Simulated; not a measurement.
# NAuLi3, r2SCAN: a self-consistent calculation at fixed positions

Program: an electronic-structure code (development build), plane waves with its own PAW datasets. The cell is a known structure type with other elements put in, at an estimated volume. It was generated, and needn't be a real material.

## Input

Lengths are in Å, energies in eV and positions fractional. Keys for the starting density, mixing and convergence are left out.

```yaml
crystal:
  lattice:
    - [4.111443, 0.0, 0.0]
    - [0.0, 4.111443, 0.0]
    - [0.0, 0.0, 4.111443]
  atoms:
    - { symbol: "N", position: [0.5, 0.5, 0.5] }
    - { symbol: Au, position: [0.0, 0.0, 0.0] }
    - { symbol: Li, position: [0.0, 0.5, 0.5] }
    - { symbol: Li, position: [0.5, 0.0, 0.5] }
    - { symbol: Li, position: [0.5, 0.5, 0.0] }
kpoints:
  mp_grid: { grid: [5, 5, 5], shift: [0.0, 0.0, 0.0] }
magnetization:
  spin_polarized: false
scf:
  occupations: { method: fermi_dirac, width: 0.0196 }
  lower_state_search: "off"
hamiltonian:
  pseudopotentials: { kind: paw }
  xc: r2scan
basis:
  ecutwfc: 500
```

## Result

- Free energy: -14164.7788 eV per cell, -2832.9558 eV per atom (its zero depends on the PAW datasets)
- Energy extrapolated to zero smearing: -14164.7784 eV per cell
- Valence electrons: 33
- k-points at the start of the run: 10
- Spin: not polarised

Electrons near each atom are the smooth valence density's integral over a sphere (radii in Å: N 1.02, Au 1.40, Li 1.40). The spheres may overlap, only waves up to 11 Å⁻¹ are summed, and the values aren't ionic charges.

| Atom | Electrons |
|---|---|
| N 1 | 4.60 |
| Au 2 | 17.77 |
| Li 3 | 3.04 |
| Li 4 | 3.04 |
| Li 5 | 3.04 |

Long-wave Fourier components of the smooth valence density, as its integral over the cell times exp(-iG·r), in electrons:

| h k l | d, Å | Re | Im |
|---|---|---|---|
| 0 0 1 | 4.111 | 8.12 | 0.00 |
| 0 1 0 | 4.111 | 8.12 | 0.00 |
| 1 0 0 | 4.111 | 8.12 | 0.00 |
| 0 1 1 | 2.907 | 13.0 | 0.00 |
| 0 1 -1 | 2.907 | 13.0 | 0.00 |
| 1 0 1 | 2.907 | 13.0 | 0.00 |
| 1 0 -1 | 2.907 | 13.0 | 0.00 |
| 1 1 0 | 2.907 | 13.0 | 0.00 |
| 1 -1 0 | 2.907 | 13.0 | 0.00 |
| 1 1 1 | 2.374 | 11.5 | 0.00 |
| 1 1 -1 | 2.374 | 11.5 | 0.00 |
| 1 -1 1 | 2.374 | 11.5 | 0.00 |
| 1 -1 -1 | 2.374 | 11.5 | 0.00 |
| 0 0 2 | 2.056 | 14.0 | 0.00 |

This state isn't known to be the ground state.
